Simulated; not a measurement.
# F6ReK, PBE with spin-orbit coupling: a self-consistent calculation at fixed positions

Program: an electronic-structure code (development build), plane waves with its own PAW datasets. The cell is a known structure type with other elements put in, at an estimated volume. It was generated, and needn't be a real material.

## Input

Lengths are in Å, energies in eV and positions fractional. Keys for the starting density, mixing and convergence are left out.

```yaml
crystal:
  lattice:
    - [3.941765, 2.275783, 2.723879]
    - [-3.941765, 2.275783, 2.723879]
    - [0.0, -4.551557, 2.723879]
  atoms:
    - { symbol: F, position: [0.1926, 0.9201, 0.2905] }
    - { symbol: F, position: [0.2905, 0.1926, 0.9201] }
    - { symbol: F, position: [0.9201, 0.2905, 0.1926] }
    - { symbol: F, position: [0.8074, 0.0799, 0.7095] }
    - { symbol: F, position: [0.7095, 0.8074, 0.0799] }
    - { symbol: F, position: [0.0799, 0.7095, 0.8074] }
    - { symbol: Re, position: [0.0, 0.0, 0.0], spin: 2, spin_axis: [0.9426, -0.31325, -0.11563] }
    - { symbol: K, position: [0.5, 0.5, 0.5] }
kpoints:
  mp_grid: { grid: [4, 4, 4], shift: [0.0, 0.0, 0.0] }
magnetization:
  noncollinear: true
  spin_orbit: true
scf:
  occupations: { method: cold, width: 0.0201 }
hamiltonian:
  pseudopotentials: { kind: paw_fr }
  xc: pbe
basis:
  ecutwfc: 420
```

## Result

- Free energy: -17285.5081 eV per cell, -2160.6885 eV per atom (its zero depends on the PAW datasets)
- Energy extrapolated to zero smearing: -17285.5081 eV per cell
- Valence electrons: 66
- k-points at the start of the run: 36
- Spin: spinor wavefunctions
- Total spin moment of the cell: about (0.0, 0.0, -1.8) μB

Electrons near each atom are the smooth valence density's integral over a sphere (radii in Å: F 0.96, Re 1.40, K 1.40). The spheres may overlap, only waves up to 11 Å⁻¹ are summed, and the values aren't ionic charges. The spin moments are the program's own, under a smooth weight round each atom that overlaps its neighbours', so an atom can show some of a neighbour's spin and they needn't add up to the total.

| Atom | Electrons | Spin moment (x, y, z), μB |
|---|---|---|
| F 1 | 6.74 | -0.01, 0.01, -0.17 |
| F 2 | 6.74 | 0.00, -0.01, -0.17 |
| F 3 | 6.74 | 0.01, 0.00, -0.17 |
| F 4 | 6.74 | -0.01, 0.01, -0.17 |
| F 5 | 6.74 | 0.00, -0.01, -0.17 |
| F 6 | 6.74 | 0.01, 0.00, -0.17 |
| Re 7 | 14.86 | 0.00, 0.00, -1.14 |
| K 8 | 7.76 | 0.00, 0.00, 0.00 |

Long-wave Fourier components of the smooth valence density, as its integral over the cell times exp(-iG·r), in electrons:

| h k l | d, Å | Re | Im |
|---|---|---|---|
| 1 0 0 | 5.239 | 17.3 | 0.00 |
| 0 1 0 | 5.239 | 17.3 | 0.00 |
| 0 0 1 | 5.239 | 17.3 | 0.00 |
| 1 0 -1 | 3.942 | 15.9 | 0.00 |
| 0 1 -1 | 3.942 | 15.9 | 0.00 |
| 1 -1 0 | 3.942 | 15.9 | 0.00 |
| 1 1 0 | 3.506 | 14.9 | 0.00 |
| 0 1 1 | 3.506 | 14.9 | 0.00 |
| 1 0 1 | 3.506 | 14.9 | 0.00 |
| 1 1 -1 | 3.150 | 8.78 | 0.00 |
| 1 -1 1 | 3.150 | 8.78 | 0.00 |
| 1 -1 -1 | 3.150 | 8.78 | 0.00 |
| 1 1 1 | 2.724 | -22.9 | 0.00 |
| 2 0 0 | 2.620 | 0.35 | 0.00 |

This state isn't known to be the ground state.
